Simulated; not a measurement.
# Ce3Pd3Zn3, a composed functional: a self-consistent calculation at fixed positions

Program: an electronic-structure code (development build), plane waves with its own PAW datasets. The cell is disordered. It was generated, and needn't be a real material.

## Input

Lengths are in Å, energies in eV and positions fractional. Keys for the starting density, mixing and convergence are left out.

```yaml
crystal:
  lattice:
    - [5.605798, 0.452911, -0.135644]
    - [-1.183935, 5.189454, 0.304957]
    - [0.457038, -0.333363, 7.535764]
  atoms:
    - { symbol: Ce, position: [0.297692, 0.982781, 0.373021] }
    - { symbol: Ce, position: [0.438936, 0.50989, 0.633266] }
    - { symbol: Ce, position: [0.607805, 0.18958, 0.986921] }
    - { symbol: Pd, position: [0.217056, 0.531231, 0.011845] }
    - { symbol: Zn, position: [0.978229, 0.731198, 0.688461] }
    - { symbol: Zn, position: [0.996571, 0.90904, 0.060152] }
    - { symbol: Zn, position: [0.799231, 0.032119, 0.495963] }
    - { symbol: Pd, position: [0.656197, 0.635227, 0.250727] }
    - { symbol: Pd, position: [0.0388, 0.437689, 0.346828] }
kpoints:
  mp_grid: { grid: [3, 4, 3], shift: [0.5, 0.5, 0.5] }
magnetization:
  spin_polarized: false
scf:
  occupations: { method: fermi_dirac, width: 0.0148 }
  lower_state_search: "off"
hamiltonian:
  pseudopotentials: { kind: paw }
  xc: { exchange: { pbe: 0.25, b88: 0.75 }, correlation: pbesol }
basis:
  ecutwfc: 420
```

## Result

- Free energy: -50796.0304 eV per cell, -5644.0034 eV per atom (its zero depends on the PAW datasets)
- Energy extrapolated to zero smearing: -50796.0191 eV per cell
- Valence electrons: 126
- k-points at the start of the run: 18
- Spin: not polarised

Electrons near each atom are the smooth valence density's integral over a sphere (radii in Å: Ce 1.40, Pd 1.40, Zn 1.40). The spheres may overlap, only waves up to 11 Å⁻¹ are summed, and the values aren't ionic charges.

| Atom | Electrons |
|---|---|
| Ce 1 | 9.41 |
| Ce 2 | 9.35 |
| Ce 3 | 9.27 |
| Pd 4 | 17.18 |
| Zn 5 | 11.14 |
| Zn 6 | 11.23 |
| Zn 7 | 11.24 |
| Pd 8 | 17.21 |
| Pd 9 | 17.25 |

Long-wave Fourier components of the smooth valence density, as its integral over the cell times exp(-iG·r), in electrons:

| h k l | d, Å | Re | Im |
|---|---|---|---|
| 0 0 1 | 7.553 | -1.74 | -24.7 |
| 1 0 0 | 5.564 | 16.7 | -0.54 |
| 0 1 0 | 5.276 | -18.9 | 16.4 |
| 1 0 1 | 4.552 | 1.67 | -13.1 |
| 1 0 -1 | 4.410 | -6.07 | -8.55 |
| 0 1 1 | 4.336 | -5.46 | 8.52 |
| 0 1 -1 | 4.314 | -5.67 | -5.23 |
| 1 -1 0 | 4.138 | 4.14 | 7.78 |
| 0 0 2 | 3.776 | 10.1 | -0.69 |
| 1 -1 1 | 3.661 | 7.19 | -4.91 |
| 1 -1 -1 | 3.598 | -6.94 | -1.74 |
| 1 1 0 | 3.579 | -0.48 | 22.2 |
| 1 1 1 | 3.266 | -14.6 | 27.4 |
| 1 1 -1 | 3.203 | 32.4 | 1.56 |

This state isn't known to be the ground state.
